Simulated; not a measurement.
# Cs2Se6Y2Ca2, PBE: a self-consistent calculation at fixed positions

Program: an electronic-structure code (development build), plane waves with its own PAW datasets. The cell is a known structure type with other elements put in, then strained and with its atoms displaced. It was generated, and needn't be a real material.

## Input

Lengths are in Å, energies in eV and positions fractional. Keys for the starting density, mixing and convergence are left out.

```yaml
crystal:
  lattice:
    - [4.149097, -0.024514, -0.103135]
    - [2.121359, -7.970755, 0.077898]
    - [0.272187, 0.17893, -11.007948]
  atoms:
    - { symbol: Cs, position: [0.742264, 0.519356, 0.752545] }
    - { symbol: Cs, position: [0.24861, 0.47685, 0.247526] }
    - { symbol: Se, position: [0.369024, 0.236723, 0.953283] }
    - { symbol: Se, position: [0.647521, 0.746567, 0.433243] }
    - { symbol: Se, position: [0.623851, 0.772683, 0.055027] }
    - { symbol: Se, position: [0.401734, 0.230289, 0.559266] }
    - { symbol: "Y", position: [0.986932, 0.985689, 0.989466] }
    - { symbol: "Y", position: [0.001251, 0.005178, 0.509525] }
    - { symbol: Se, position: [0.024663, 0.894918, 0.750702] }
    - { symbol: Se, position: [0.929732, 0.106187, 0.251628] }
    - { symbol: Ca, position: [0.464879, 0.07472, 0.738006] }
    - { symbol: Ca, position: [0.554312, 0.91908, 0.252011] }
kpoints:
  mp_grid: { grid: [5, 3, 2], shift: [0.0, 0.5, 0.5] }
magnetization:
  spin_polarized: false
scf:
  occupations: { method: gaussian, width: 0.0298 }
  lower_state_search: "off"
hamiltonian:
  pseudopotentials: { kind: paw }
  xc: pbe
basis:
  ecutwfc: 420
```

## Result

- Free energy: -55503.4690 eV per cell, -4625.2891 eV per atom (its zero depends on the PAW datasets)
- Energy extrapolated to zero smearing: -55503.4690 eV per cell
- Valence electrons: 156
- k-points at the start of the run: 15
- Spin: not polarised

Electrons near each atom are the smooth valence density's integral over a sphere (radii in Å: Cs 1.40, Se 1.40, Y 1.40, Ca 1.40). The spheres may overlap, only waves up to 11 Å⁻¹ are summed, and the values aren't ionic charges.

| Atom | Electrons |
|---|---|
| Cs 1 | 6.70 |
| Cs 2 | 6.71 |
| Se 3 | 15.10 |
| Se 4 | 15.13 |
| Se 5 | 15.23 |
| Se 6 | 15.27 |
| Y 7 | 8.88 |
| Y 8 | 8.84 |
| Se 9 | 15.35 |
| Se 10 | 15.23 |
| Ca 11 | 9.07 |
| Ca 12 | 9.05 |

Long-wave Fourier components of the smooth valence density, as its integral over the cell times exp(-iG·r), in electrons:

| h k l | d, Å | Re | Im |
|---|---|---|---|
| 0 0 1 | 10.993 | 0.20 | -0.26 |
| 0 1 0 | 7.955 | 48.9 | 0.59 |
| 0 1 -1 | 6.548 | -7.76 | -0.51 |
| 0 1 1 | 6.346 | 9.26 | 2.90 |
| 0 0 2 | 5.497 | 2.53 | -0.67 |
| 0 1 -2 | 4.593 | -1.64 | 1.04 |
| 0 1 2 | 4.454 | -9.38 | -3.68 |
| 1 1 0 | 4.024 | -16.6 | 6.49 |
| 1 0 0 | 3.998 | -11.8 | 7.30 |
| 0 2 0 | 3.977 | -13.7 | -0.99 |
| 1 1 1 | 3.829 | -15.8 | 1.55 |
| 1 0 1 | 3.828 | 14.9 | -1.00 |
| 0 2 -1 | 3.780 | 7.39 | 4.18 |
| 1 1 -1 | 3.731 | 12.7 | -1.46 |

This state isn't known to be the ground state.
